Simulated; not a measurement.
# Sn2Y, HSE06: a self-consistent calculation at fixed positions

Program: an electronic-structure code (development build), plane waves with its own PAW datasets. The cell is a known structure type with other elements put in, at an estimated volume. It was generated, and needn't be a real material.

## Input

Lengths are in Å, energies in eV and positions fractional. Keys for the starting density, mixing and convergence are left out.

```yaml
crystal:
  lattice:
    - [2.30719, 3.996167, 0.0]
    - [-2.30719, 3.996167, 0.0]
    - [0.0, 0.0, 4.505896]
  atoms:
    - { symbol: Sn, position: [0.3333, 0.3334, 0.5] }
    - { symbol: Sn, position: [0.6666, 0.6667, 0.5] }
    - { symbol: "Y", position: [0.0, 0.0, 0.0] }
kpoints:
  mp_grid: { grid: [3, 3, 3], shift: [0, 0, 0] }
magnetization:
  spin_polarized: false
scf:
  occupations: { method: fermi_dirac, width: 0.086 }
hamiltonian:
  pseudopotentials: { kind: paw }
  xc: hse06
basis:
  ecutwfc: 420
```

## Result

The hybrid ran on the mesh above. Its free energy and density were then corrected to a 5×5×4 mesh, by adding the change that a PBE run showed between the two meshes.

- Free energy: -15908.3204 eV per cell, -5302.7735 eV per atom (its zero depends on the PAW datasets)
- Valence electrons: 39
- k-points at the start of the run: 8
- Spin: not polarised

Electrons near each atom are the smooth valence density's integral over a sphere (radii in Å: Sn 1.40, Y 1.40). The spheres may overlap, only waves up to 11 Å⁻¹ are summed, and the values aren't ionic charges.

| Atom | Electrons |
|---|---|
| Sn 1 | 12.47 |
| Sn 2 | 12.47 |
| Y 3 | 8.68 |

Long-wave Fourier components of the smooth valence density, as the integral over the cell of the density times exp(-iG·r), in electrons:

| h k l | d, Å | Re | Im |
|---|---|---|---|
| 0 0 1 | 4.506 | -14.0 | 0.00 |
| 0 1 0 | 3.996 | -3.28 | 0.00 |
| 1 0 0 | 3.996 | -3.28 | 0.00 |
| 1 1 0 | 3.996 | -3.27 | 0.00 |
| 0 1 1 | 2.990 | 13.2 | 0.00 |
| 0 1 -1 | 2.990 | 13.2 | 0.00 |
| 1 0 1 | 2.990 | 13.2 | 0.00 |
| 1 0 -1 | 2.990 | 13.2 | 0.00 |
| 1 1 1 | 2.990 | 13.2 | 0.00 |
| 1 1 -1 | 2.990 | 13.2 | 0.00 |
| 1 -1 0 | 2.307 | 16.2 | 0.01 |
| 1 2 0 | 2.307 | 16.2 | 0.00 |
| 2 1 0 | 2.307 | 16.2 | 0.00 |
| 0 0 2 | 2.253 | 15.6 | 0.00 |

This state isn't known to be the ground state.
